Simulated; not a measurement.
# Ti2Yb2, PBE: a self-consistent calculation at fixed positions

Program: an electronic-structure code (development build), plane waves with its own PAW datasets. The cell is a known structure type with other elements put in, at an estimated volume. It was generated, and needn't be a real material.

## Input

Lengths are in Å, energies in eV and positions fractional. Keys for the starting density, mixing and convergence are left out.

```yaml
crystal:
  lattice:
    - [3.70282326, 0.0, 0.0]
    - [1.85141163, -5.08056079, 0.0]
    - [0.0, 0.0, -4.17305455]
  atoms:
    - { symbol: Ti, position: [0.4295, 0.141, 0.75], spin: 1, spin_axis: [1.0, 0.0, 0.0] }
    - { symbol: Ti, position: [0.5705, 0.859, 0.25], spin: 1, spin_axis: [1.0, 0.0, 0.0] }
    - { symbol: Yb, position: [0.1402, 0.7196, 0.75], spin: 1, spin_axis: [1.0, 0.0, 0.0] }
    - { symbol: Yb, position: [0.8598, 0.2804, 0.25], spin: 1, spin_axis: [1.0, 0.0, 0.0] }
kpoints:
  mp_grid: { grid: [5, 4, 4], shift: [0.0, 0.5, 0.0] }
magnetization:
  noncollinear: true
  spin_orbit: false
  spin_spiral: { q: [0.017, 0.207, 0.12] }
scf:
  occupations: { method: cold, width: 0.0368 }
hamiltonian:
  pseudopotentials: { kind: paw }
  xc: pbe
basis:
  ecutwfc: 420
```

## Result

- Free energy: -32586.3528 eV per cell, -8146.5882 eV per atom (its zero depends on the PAW datasets)
- Energy extrapolated to zero smearing: -32586.3527 eV per cell
- Valence electrons: 72
- k-points at the start of the run: 40
- Spin: spinor wavefunctions, with every site's spin moment under 0.01 μB

Electrons near each atom are the smooth valence density's integral over a sphere (radii in Å: Ti 1.40, Yb 1.40). The spheres may overlap, only waves up to 11 Å⁻¹ are summed, and the values aren't ionic charges.

| Atom | Electrons |
|---|---|
| Ti 1 | 11.24 |
| Ti 2 | 11.24 |
| Yb 3 | 22.34 |
| Yb 4 | 22.34 |

Long-wave Fourier components of the smooth valence density, as its integral over the cell times exp(-iG·r), in electrons:

| h k l | d, Å | Re | Im |
|---|---|---|---|
| 0 1 0 | 5.081 | 4.84 | 0.00 |
| 1 0 0 | 3.479 | 7.91 | 0.00 |
| 1 1 0 | 3.479 | 7.91 | 0.00 |
| 0 1 1 | 3.225 | -21.7 | 0.00 |
| 0 1 -1 | 3.225 | 21.7 | 0.00 |
| 1 0 1 | 2.672 | 29.0 | 0.00 |
| 1 0 -1 | 2.672 | -29.0 | 0.00 |
| 1 1 1 | 2.672 | -29.0 | 0.00 |
| 1 1 -1 | 2.672 | 29.0 | 0.00 |
| 0 2 0 | 2.540 | -29.6 | 0.00 |
| 1 2 0 | 2.499 | -28.5 | 0.00 |
| 1 -1 0 | 2.499 | -28.5 | 0.00 |
| 0 2 1 | 2.170 | 20.1 | 0.00 |
| 0 2 -1 | 2.170 | -20.1 | 0.00 |

This state isn't known to be the ground state.
